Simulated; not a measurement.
# AgCd2Au, r2SCAN: a self-consistent calculation at fixed positions

Program: an electronic-structure code (development build), plane waves with its own PAW datasets. The cell is strained, with displaced atoms. It was generated, and needn't be a real material.

## Input

Lengths are in Å, energies in eV and positions fractional. Keys for the starting density, mixing and convergence are left out.

```yaml
crystal:
  lattice:
    - [-0.005269, 3.367797, 3.348888]
    - [3.386075, 0.008342, 3.335278]
    - [3.401466, 3.369577, -0.007049]
  atoms:
    - { symbol: Ag, position: [0.984251, 0.001319, 0.002216] }
    - { symbol: Cd, position: [0.230849, 0.249836, 0.243792] }
    - { symbol: Cd, position: [0.734437, 0.749057, 0.764368] }
    - { symbol: Au, position: [0.480232, 0.518239, 0.513257] }
kpoints:
  mp_grid: { grid: [5, 5, 5], shift: [0.5, 0.0, 0.0] }
magnetization:
  spin_polarized: false
scf:
  occupations: { method: fermi_dirac }
  lower_state_search: "off"
hamiltonian:
  pseudopotentials: { kind: paw }
  xc: r2scan
basis:
  ecutwfc: 500
```

## Result

- Free energy: -37304.4251 eV per cell, -9326.1063 eV per atom (its zero depends on the PAW datasets)
- Energy extrapolated to zero smearing: -37304.4056 eV per cell
- Valence electrons: 78
- k-points at the start of the run: 63
- Spin: not polarised

Electrons near each atom are the smooth valence density's integral over a sphere (radii in Å: Ag 1.40, Cd 1.40, Au 1.40). The spheres may overlap, only waves up to 11 Å⁻¹ are summed, and the values aren't ionic charges.

| Atom | Electrons |
|---|---|
| Ag 1 | 18.06 |
| Cd 2 | 18.76 |
| Cd 3 | 18.75 |
| Au 4 | 17.86 |

Long-wave Fourier components of the smooth valence density, as its integral over the cell times exp(-iG·r), in electrons:

| h k l | d, Å | Re | Im |
|---|---|---|---|
| 0 0 1 | 3.899 | 2.64 | 0.92 |
| 1 0 0 | 3.896 | 0.97 | -0.26 |
| 1 1 1 | 3.888 | -1.69 | 1.97 |
| 0 1 0 | 3.875 | 0.61 | 1.49 |
| 0 1 1 | 3.396 | -2.54 | -2.22 |
| 1 0 1 | 3.365 | -2.24 | -0.72 |
| 1 1 0 | 3.346 | -2.24 | -1.89 |
| 1 1 2 | 2.394 | 41.6 | 0.57 |
| 1 0 -1 | 2.391 | 41.4 | 6.06 |
| 1 -1 0 | 2.387 | 41.4 | 5.63 |
| 1 2 1 | 2.376 | 41.3 | 1.01 |
| 2 1 1 | 2.375 | 41.0 | 6.58 |
| 0 1 -1 | 2.370 | 41.5 | 0.42 |
| 0 1 2 | 2.048 | -0.79 | 1.85 |

This state isn't known to be the ground state.
